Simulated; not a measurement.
# Hf4Si4Ni4, PBE: a self-consistent calculation at fixed positions

Program: an electronic-structure code (development build), plane waves with its own PAW datasets. The cell is a known structure type with other elements put in, at an estimated volume. It was generated, and needn't be a real material.

## Input

Lengths are in Å, energies in eV and positions fractional. Keys for the starting density, mixing and convergence are left out.

```yaml
crystal:
  lattice:
    - [6.499493, 0.0, 0.0]
    - [0.0, 3.832426, 0.0]
    - [0.0, 0.0, 7.483815]
  atoms:
    - { symbol: Hf, position: [0.0274, 0.25, 0.1815] }
    - { symbol: Hf, position: [0.4726, 0.75, 0.6815] }
    - { symbol: Hf, position: [0.5274, 0.25, 0.3185] }
    - { symbol: Hf, position: [0.9726, 0.75, 0.8185] }
    - { symbol: Si, position: [0.7645, 0.25, 0.6312] }
    - { symbol: Si, position: [0.7355, 0.75, 0.1312] }
    - { symbol: Si, position: [0.2645, 0.25, 0.8688] }
    - { symbol: Si, position: [0.2355, 0.75, 0.3688] }
    - { symbol: Ni, position: [0.1426, 0.25, 0.559] }
    - { symbol: Ni, position: [0.3574, 0.75, 0.059] }
    - { symbol: Ni, position: [0.6426, 0.25, 0.941] }
    - { symbol: Ni, position: [0.8574, 0.75, 0.441] }
kpoints:
  mp_grid: { grid: [3, 5, 3], shift: [0.0, 0.5, 0.5] }
magnetization:
  spin_polarized: false
scf:
  occupations: { method: fermi_dirac, width: 0.1299 }
  lower_state_search: "off"
hamiltonian:
  pseudopotentials: { kind: paw }
  xc: pbe
basis:
  ecutwfc: 420
```

## Result

- Free energy: -88797.7784 eV per cell, -7399.8149 eV per atom (its zero depends on the PAW datasets)
- Energy extrapolated to zero smearing: -88797.6538 eV per cell
- Valence electrons: 192
- k-points at the start of the run: 12
- Spin: not polarised

Electrons near each atom are the smooth valence density's integral over a sphere (radii in Å: Hf 1.40, Si 1.40, Ni 1.38). The spheres may overlap, only waves up to 11 Å⁻¹ are summed, and the values aren't ionic charges.

| Atom | Electrons |
|---|---|
| Hf 1 | 23.99 |
| Hf 2 | 23.99 |
| Hf 3 | 23.99 |
| Hf 4 | 23.99 |
| Si 5 | 3.71 |
| Si 6 | 3.71 |
| Si 7 | 3.71 |
| Si 8 | 3.71 |
| Ni 9 | 17.77 |
| Ni 10 | 17.77 |
| Ni 11 | 17.77 |
| Ni 12 | 17.77 |

Long-wave Fourier components of the smooth valence density, as its integral over the cell times exp(-iG·r), in electrons:

| h k l | d, Å | Re | Im |
|---|---|---|---|
| 1 0 1 | 4.907 | -1.94 | 0.00 |
| 1 0 -1 | 4.907 | -1.94 | 0.00 |
| 0 0 2 | 3.742 | -7.88 | 0.00 |
| 0 1 1 | 3.411 | -42.8 | 0.00 |
| 0 1 -1 | 3.411 | 42.8 | 0.00 |
| 2 0 0 | 3.250 | 51.0 | 0.00 |
| 1 0 2 | 3.243 | -33.8 | 0.00 |
| 1 0 -2 | 3.243 | 33.8 | 0.00 |
| 1 1 1 | 3.020 | 31.8 | 0.00 |
| 1 1 -1 | 3.020 | 31.8 | 0.00 |
| 1 -1 1 | 3.020 | -31.8 | 0.00 |
| 1 -1 -1 | 3.020 | -31.8 | 0.00 |
| 2 0 1 | 2.981 | -2.56 | 0.00 |
| 2 0 -1 | 2.981 | 2.56 | 0.00 |

This state isn't known to be the ground state.
